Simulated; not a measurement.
# Zn4Cl8, PBE: a self-consistent calculation at fixed positions

Program: an electronic-structure code (development build), plane waves with its own PAW datasets. The cell is strained, with displaced atoms. It was generated, and needn't be a real material.

## Input

Lengths are in Å, energies in eV and positions fractional. Keys for the starting density, mixing and convergence are left out.

```yaml
crystal:
  lattice:
    - [5.78696, 3.395662, -0.016659]
    - [-3.600209, 6.344862, -0.031953]
    - [1.928451, 1.102632, 6.065791]
  atoms:
    - { symbol: Zn, position: [0.007096, 0.993004, 0.99625] }
    - { symbol: Zn, position: [0.997511, 0.483603, 0.022519] }
    - { symbol: Zn, position: [0.538009, 0.219833, 0.985451] }
    - { symbol: Zn, position: [0.481428, 0.759835, 0.982706] }
    - { symbol: Cl, position: [0.248968, 0.239622, 0.732659] }
    - { symbol: Cl, position: [0.259345, 0.756767, 0.740463] }
    - { symbol: Cl, position: [0.777198, 0.011219, 0.736977] }
    - { symbol: Cl, position: [0.752031, 0.50833, 0.737528] }
    - { symbol: Cl, position: [0.246717, 0.011605, 0.256105] }
    - { symbol: Cl, position: [0.262965, 0.496595, 0.240973] }
    - { symbol: Cl, position: [0.756539, 0.259415, 0.236869] }
    - { symbol: Cl, position: [0.739125, 0.734899, 0.23116] }
kpoints:
  mp_grid: { grid: [3, 3, 3], shift: [0.0, 0.5, 0.5] }
magnetization:
  spin_polarized: false
scf:
  occupations: { method: fermi_dirac }
  lower_state_search: "off"
hamiltonian:
  pseudopotentials: { kind: paw }
  xc: pbe
basis:
  ecutwfc: 420
```

## Result

- Free energy: -21923.2740 eV per cell, -1826.9395 eV per atom (its zero depends on the PAW datasets)
- Energy extrapolated to zero smearing: -21923.2740 eV per cell
- Valence electrons: 104
- k-points at the start of the run: 14
- Spin: not polarised

Electrons near each atom are the smooth valence density's integral over a sphere (radii in Å: Zn 1.40, Cl 1.28). The spheres may overlap, only waves up to 11 Å⁻¹ are summed, and the values aren't ionic charges.

| Atom | Electrons |
|---|---|
| Zn 1 | 10.78 |
| Zn 2 | 10.82 |
| Zn 3 | 10.82 |
| Zn 4 | 10.77 |
| Cl 5 | 6.12 |
| Cl 6 | 6.14 |
| Cl 7 | 6.16 |
| Cl 8 | 6.12 |
| Cl 9 | 6.12 |
| Cl 10 | 6.13 |
| Cl 11 | 6.18 |
| Cl 12 | 6.13 |

Long-wave Fourier components of the smooth valence density, as its integral over the cell times exp(-iG·r), in electrons:

| h k l | d, Å | Re | Im |
|---|---|---|---|
| 0 1 0 | 7.294 | 2.38 | -1.18 |
| 1 0 0 | 6.305 | 0.62 | 0.87 |
| 0 0 1 | 6.071 | 41.6 | 0.96 |
| 1 0 1 | 5.389 | 0.15 | 0.00 |
| 1 1 0 | 4.810 | 2.06 | -3.74 |
| 1 -1 0 | 4.732 | -4.09 | 0.22 |
| 0 1 -1 | 4.686 | 2.71 | -3.20 |
| 0 1 1 | 4.647 | 1.25 | 3.24 |
| 1 1 1 | 4.348 | 1.01 | 1.74 |
| 1 -1 1 | 4.321 | -5.74 | 1.91 |
| 1 0 -1 | 3.776 | 0.29 | 3.64 |
| 0 2 0 | 3.647 | 0.54 | -1.64 |
| 1 1 -1 | 3.374 | 1.33 | -2.90 |
| 1 -1 -1 | 3.333 | -5.11 | 0.26 |

This state isn't known to be the ground state.
